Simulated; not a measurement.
# I4Na2, PBE with spin-orbit coupling: a self-consistent calculation at fixed positions

Program: an electronic-structure code (development build), plane waves with its own PAW datasets. The cell is a known structure type with other elements put in, at an estimated volume. It was generated, and needn't be a real material.

## Input

Lengths are in Å, energies in eV and positions fractional. Keys for the starting density, mixing and convergence are left out.

```yaml
crystal:
  lattice:
    - [0.0, 0.0, 6.233326]
    - [6.222998, 0.0, 0.0]
    - [3.111499, 5.843937, -3.116663]
  atoms:
    - { symbol: I, position: [0.11811, 0.1032, 0.23622] }
    - { symbol: I, position: [0.88189, 0.8968, 0.76378] }
    - { symbol: I, position: [0.38189, 0.33942, 0.76378] }
    - { symbol: I, position: [0.61811, 0.66058, 0.23622] }
    - { symbol: Na, position: [0.25, 0.0, 0.0] }
    - { symbol: Na, position: [0.75, 0.0, 0.0] }
kpoints:
  mp_grid: { grid: [3, 4, 3], shift: [0.0, 0.5, 0.5] }
magnetization:
  noncollinear: true
  spin_orbit: true
scf:
  occupations: { method: cold, width: 0.0205 }
hamiltonian:
  pseudopotentials: { kind: paw_fr }
  xc: pbe
basis:
  ecutwfc: 420
```

## Result

- Free energy: -33035.6329 eV per cell, -5505.9388 eV per atom (its zero depends on the PAW datasets)
- Energy extrapolated to zero smearing: -33035.6326 eV per cell
- Valence electrons: 86
- k-points at the start of the run: 12
- Spin: spinor wavefunctions, with every site's spin moment under 0.01 μB

Electrons near each atom are the smooth valence density's integral over a sphere (radii in Å: I 1.40, Na 1.40). The spheres may overlap, only waves up to 11 Å⁻¹ are summed, and the values aren't ionic charges.

| Atom | Electrons |
|---|---|
| I 1 | 15.13 |
| I 2 | 15.13 |
| I 3 | 15.13 |
| I 4 | 15.13 |
| Na 5 | 9.01 |
| Na 6 | 9.01 |

Long-wave Fourier components of the smooth valence density, as its integral over the cell times exp(-iG·r), in electrons:

| h k l | d, Å | Re | Im |
|---|---|---|---|
| 0 0 1 | 5.844 | 21.1 | 0.00 |
| 0 1 0 | 5.493 | 23.4 | 0.00 |
| 0 1 1 | 5.493 | 23.4 | 0.00 |
| 1 1 -1 | 3.517 | 44.9 | 0.00 |
| 1 -1 0 | 3.517 | 44.9 | 0.00 |
| 1 1 1 | 3.517 | -44.9 | 0.00 |
| 1 -1 -2 | 3.517 | -44.9 | 0.00 |
| 0 1 -1 | 3.302 | 9.03 | 0.00 |
| 0 1 2 | 3.302 | 9.02 | 0.00 |
| 2 0 -1 | 3.117 | 28.2 | 0.00 |
| 0 2 1 | 3.111 | -25.4 | 0.00 |
| 0 0 2 | 2.922 | -25.7 | 0.00 |
| 2 0 0 | 2.750 | -9.46 | 0.00 |
| 2 0 -2 | 2.750 | -9.46 | 0.00 |

This state isn't known to be the ground state.
